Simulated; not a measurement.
# Rh5Y, LDA with spin-orbit coupling: a self-consistent calculation at fixed positions

Program: an electronic-structure code (development build), plane waves with its own PAW datasets. The cell matches entry 1523668 of the Crystallography Open Database, at 1.044 times its volume per atom.

## Input

Lengths are in Å, energies in eV and positions fractional. Keys for the starting density, mixing and convergence are left out.

```yaml
crystal:
  lattice:
    - [5.215649, 0.0, 0.0]
    - [-2.607825, 4.516888, 0.0]
    - [0.0, 0.0, 4.356351]
  atoms:
    - { symbol: Rh, position: [0.3333, 0.6667, 0.0], spin: 1, spin_axis: [0.0, 0.0, 1.0] }
    - { symbol: Rh, position: [0.6666, 0.3333, 0.0], spin: 1, spin_axis: [0.0, 0.0, 1.0] }
    - { symbol: "Y", position: [0.0, 0.0, 0.0] }
    - { symbol: Rh, position: [0.5, 0.0, 0.5], spin: 1, spin_axis: [0.0, 0.0, 1.0] }
    - { symbol: Rh, position: [0.5, 0.5, 0.5], spin: 1, spin_axis: [0.0, 0.0, 1.0] }
    - { symbol: Rh, position: [0.0, 0.5, 0.5], spin: 1, spin_axis: [0.0, 0.0, 1.0] }
kpoints:
  mp_grid: { grid: [4, 4, 4], shift: [0.0, 0.0, 0.5] }
magnetization:
  noncollinear: true
  spin_orbit: true
scf:
  occupations: { method: methfessel_paxton, width: 0.1093 }
hamiltonian:
  pseudopotentials: { kind: paw_fr }
  xc: lda
basis:
  ecutwfc: 420
```

## Result

- Free energy: -35149.4473 eV per cell, -5858.2412 eV per atom (its zero depends on the PAW datasets)
- Energy extrapolated to zero smearing: -35149.4485 eV per cell
- Valence electrons: 96
- k-points at the start of the run: 20
- Spin: spinor wavefunctions, with every site's spin moment under 0.01 μB

Electrons near each atom are the smooth valence density's integral over a sphere (radii in Å: Rh 1.40, Y 1.40). The spheres may overlap, only waves up to 11 Å⁻¹ are summed, and the values aren't ionic charges.

| Atom | Electrons |
|---|---|
| Rh 1 | 16.36 |
| Rh 2 | 16.36 |
| Y 3 | 8.81 |
| Rh 4 | 16.39 |
| Rh 5 | 16.40 |
| Rh 6 | 16.40 |

Long-wave Fourier components of the smooth valence density, as its integral over the cell times exp(-iG·r), in electrons:

| h k l | d, Å | Re | Im |
|---|---|---|---|
| 0 1 0 | 4.517 | -19.8 | 0.00 |
| 1 0 0 | 4.517 | -19.8 | 0.00 |
| 1 -1 0 | 4.517 | -19.8 | 0.00 |
| 0 0 1 | 4.356 | -6.01 | 0.00 |
| 0 1 1 | 3.136 | 5.41 | 0.00 |
| 0 1 -1 | 3.136 | 5.41 | 0.00 |
| 1 0 1 | 3.136 | 5.40 | 0.00 |
| 1 0 -1 | 3.136 | 5.40 | 0.00 |
| 1 -1 1 | 3.136 | 5.40 | 0.00 |
| 1 -1 -1 | 3.136 | 5.40 | 0.00 |
| 1 1 0 | 2.608 | 13.5 | 0.01 |
| 1 -2 0 | 2.608 | 13.5 | 0.01 |
| 2 -1 0 | 2.608 | 13.5 | 0.01 |
| 0 2 0 | 2.258 | 19.2 | 0.00 |

This state isn't known to be the ground state.
